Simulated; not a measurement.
# Bi8O8Br8, a composed functional: a self-consistent calculation at fixed positions

Program: an electronic-structure code (development build), plane waves with its own PAW datasets. The cell is disordered. It was generated, and needn't be a real material.

## Input

Lengths are in Å, energies in eV and positions fractional. Keys for the starting density, mixing and convergence are left out.

```yaml
crystal:
  lattice:
    - [8.57759, -0.29123, -0.976553]
    - [-1.201937, 8.542135, -0.289325]
    - [-1.047716, 0.463809, 7.905623]
  atoms:
    - { symbol: Bi, position: [0.115959, 0.995499, 0.357394] }
    - { symbol: Bi, position: [0.088888, 0.317575, 0.105373] }
    - { symbol: Bi, position: [0.021971, 0.282608, 0.565089] }
    - { symbol: Bi, position: [0.623851, 0.640584, 0.287883] }
    - { symbol: Bi, position: [0.735069, 0.451136, 0.989666] }
    - { symbol: Bi, position: [0.729307, 0.034818, 0.283091] }
    - { symbol: Bi, position: [0.339593, 0.474429, 0.852083] }
    - { symbol: Bi, position: [0.295823, 0.93973, 0.040019] }
    - { symbol: O, position: [0.965586, 0.862784, 0.03809] }
    - { symbol: O, position: [0.294116, 0.60718, 0.142358] }
    - { symbol: O, position: [0.525072, 0.168772, 0.948933] }
    - { symbol: O, position: [0.029039, 0.635671, 0.126538] }
    - { symbol: O, position: [0.134652, 0.694802, 0.818359] }
    - { symbol: O, position: [0.409557, 0.43412, 0.490586] }
    - { symbol: O, position: [0.76112, 0.353545, 0.317354] }
    - { symbol: O, position: [0.8792, 0.683105, 0.577462] }
    - { symbol: Br, position: [0.433005, 0.158586, 0.618856] }
    - { symbol: Br, position: [0.727364, 0.003766, 0.891822] }
    - { symbol: Br, position: [0.708221, 0.407161, 0.600568] }
    - { symbol: Br, position: [0.987357, 0.946291, 0.732377] }
    - { symbol: Br, position: [0.185709, 0.604612, 0.438753] }
    - { symbol: Br, position: [0.452932, 0.270527, 0.242917] }
    - { symbol: Br, position: [0.443465, 0.872776, 0.433836] }
    - { symbol: Br, position: [0.630091, 0.700571, 0.709349] }
kpoints:
  mp_grid: { grid: [2, 2, 3], shift: [0.5, 0.5, 0.0] }
magnetization:
  spin_polarized: false
scf:
  occupations: { method: gaussian, width: 0.0574 }
  lower_state_search: "off"
hamiltonian:
  pseudopotentials: { kind: paw }
  xc: { exchange: r2scan, correlation: pbesol }
basis:
  ecutwfc: 500
```

## Result

- Free energy: -126322.0781 eV per cell, -5263.4199 eV per atom (its zero depends on the PAW datasets)
- Energy extrapolated to zero smearing: -126322.0561 eV per cell
- Valence electrons: 224
- k-points at the start of the run: 6
- Spin: not polarised

Electrons near each atom are the smooth valence density's integral over a sphere (radii in Å: Bi 1.40, O 0.95, Br 1.40). The spheres may overlap, only waves up to 11 Å⁻¹ are summed, and the values aren't ionic charges.

| Atom | Electrons |
|---|---|
| Bi 1 | 12.58 |
| Bi 2 | 12.53 |
| Bi 3 | 12.52 |
| Bi 4 | 12.44 |
| Bi 5 | 12.49 |
| Bi 6 | 12.54 |
| Bi 7 | 12.46 |
| Bi 8 | 12.37 |
| O 9 | 5.30 |
| O 10 | 5.35 |
| O 11 | 5.37 |
| O 12 | 5.26 |
| O 13 | 5.28 |
| O 14 | 5.32 |
| O 15 | 5.43 |
| O 16 | 5.28 |
| Br 17 | 5.96 |
| Br 18 | 5.90 |
| Br 19 | 5.96 |
| Br 20 | 5.93 |
| Br 21 | 5.88 |
| Br 22 | 6.00 |
| Br 23 | 6.09 |
| Br 24 | 6.04 |

Long-wave Fourier components of the smooth valence density, as its integral over the cell times exp(-iG·r), in electrons:

| h k l | d, Å | Re | Im |
|---|---|---|---|
| 0 1 0 | 8.509 | -11.9 | -6.33 |
| 1 0 0 | 8.265 | 3.34 | -3.26 |
| 0 0 1 | 7.747 | 8.13 | -23.9 |
| 1 0 -1 | 6.484 | -5.49 | -7.91 |
| 1 -1 0 | 6.478 | 7.14 | -3.55 |
| 0 1 1 | 5.733 | -3.19 | -7.39 |
| 0 1 -1 | 5.723 | -2.90 | 14.3 |
| 1 -1 -1 | 5.511 | -15.4 | -14.1 |
| 1 1 0 | 5.499 | 12.1 | -3.24 |
| 1 0 1 | 5.076 | 1.59 | -7.86 |
| 1 1 -1 | 4.864 | 15.9 | 15.1 |
| 1 -1 1 | 4.562 | -9.55 | -5.48 |
| 0 2 0 | 4.254 | 19.6 | 7.38 |
| 1 1 1 | 4.181 | -12.1 | 8.09 |

This state isn't known to be the ground state.
